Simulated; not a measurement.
# Ag3Tb3Ge3, PBE: a self-consistent calculation at fixed positions

Program: an electronic-structure code (development build), plane waves with its own PAW datasets. The cell is a crystal's, with a point defect. It was generated, and needn't be a real material.

## Input

Lengths are in Å, energies in eV and positions fractional. Keys for the starting density, mixing and convergence are left out.

```yaml
crystal:
  lattice:
    - [7.295461, 0.028269, 0.052301]
    - [-3.623249, 6.243932, -0.029689]
    - [0.030271, -0.002365, 4.137236]
  atoms:
    - { symbol: Ag, position: [0.998027, 0.994437, 0.995701] }
    - { symbol: Tb, position: [0.591131, 0.003044, 0.004991] }
    - { symbol: Tb, position: [0.40682, 0.411399, 0.006485] }
    - { symbol: Tb, position: [0.001553, 0.589513, 0.999847] }
    - { symbol: Ge, position: [0.254277, 0.006346, 0.487518] }
    - { symbol: Ag, position: [0.757994, 0.758436, 0.488843] }
    - { symbol: Ge, position: [0.00113, 0.240292, 0.516033] }
    - { symbol: Ge, position: [0.332363, 0.661373, 0.506598] }
    - { symbol: Ag, position: [0.674917, 0.333375, 0.496445] }
kpoints:
  mp_grid: { grid: [3, 3, 4], shift: [0.5, 0.0, 0.0] }
magnetization:
  spin_polarized: false
scf:
  occupations: { method: fermi_dirac }
  lower_state_search: "off"
hamiltonian:
  pseudopotentials: { kind: paw }
  xc: pbe
basis:
  ecutwfc: 420
```

## Result

- Free energy: -65476.5389 eV per cell, -7275.1710 eV per atom (its zero depends on the PAW datasets)
- Energy extrapolated to zero smearing: -65475.2752 eV per cell
- Valence electrons: 156
- k-points at the start of the run: 19
- Spin: not polarised

Electrons near each atom are the smooth valence density's integral over a sphere (radii in Å: Ag 1.40, Tb 1.40, Ge 1.40). The spheres may overlap, only waves up to 11 Å⁻¹ are summed, and the values aren't ionic charges.

| Atom | Electrons |
|---|---|
| Ag 1 | 18.27 |
| Tb 2 | 16.91 |
| Tb 3 | 16.89 |
| Tb 4 | 16.88 |
| Ge 5 | 12.87 |
| Ag 6 | 18.15 |
| Ge 7 | 12.89 |
| Ge 8 | 13.02 |
| Ag 9 | 18.24 |

Long-wave Fourier components of the smooth valence density, as its integral over the cell times exp(-iG·r), in electrons:

| h k l | d, Å | Re | Im |
|---|---|---|---|
| 1 0 0 | 6.324 | 5.08 | 8.52 |
| 1 -1 0 | 6.281 | 8.33 | -3.11 |
| 0 1 0 | 6.258 | 4.63 | 0.33 |
| 0 0 1 | 4.137 | -6.19 | -1.30 |
| 2 -1 0 | 3.647 | 13.5 | -3.24 |
| 1 1 0 | 3.634 | 8.22 | 7.11 |
| 1 -2 0 | 3.609 | 12.8 | -0.43 |
| 1 0 1 | 3.481 | 6.63 | -4.61 |
| 1 -1 1 | 3.476 | 0.39 | 1.77 |
| 0 1 -1 | 3.453 | 4.58 | 0.89 |
| 0 1 1 | 3.449 | 6.66 | -0.05 |
| 1 0 -1 | 3.443 | 5.12 | -8.81 |
| 1 -1 -1 | 3.434 | 4.91 | 3.29 |
| 2 0 0 | 3.162 | 9.00 | -0.01 |

This state isn't known to be the ground state.
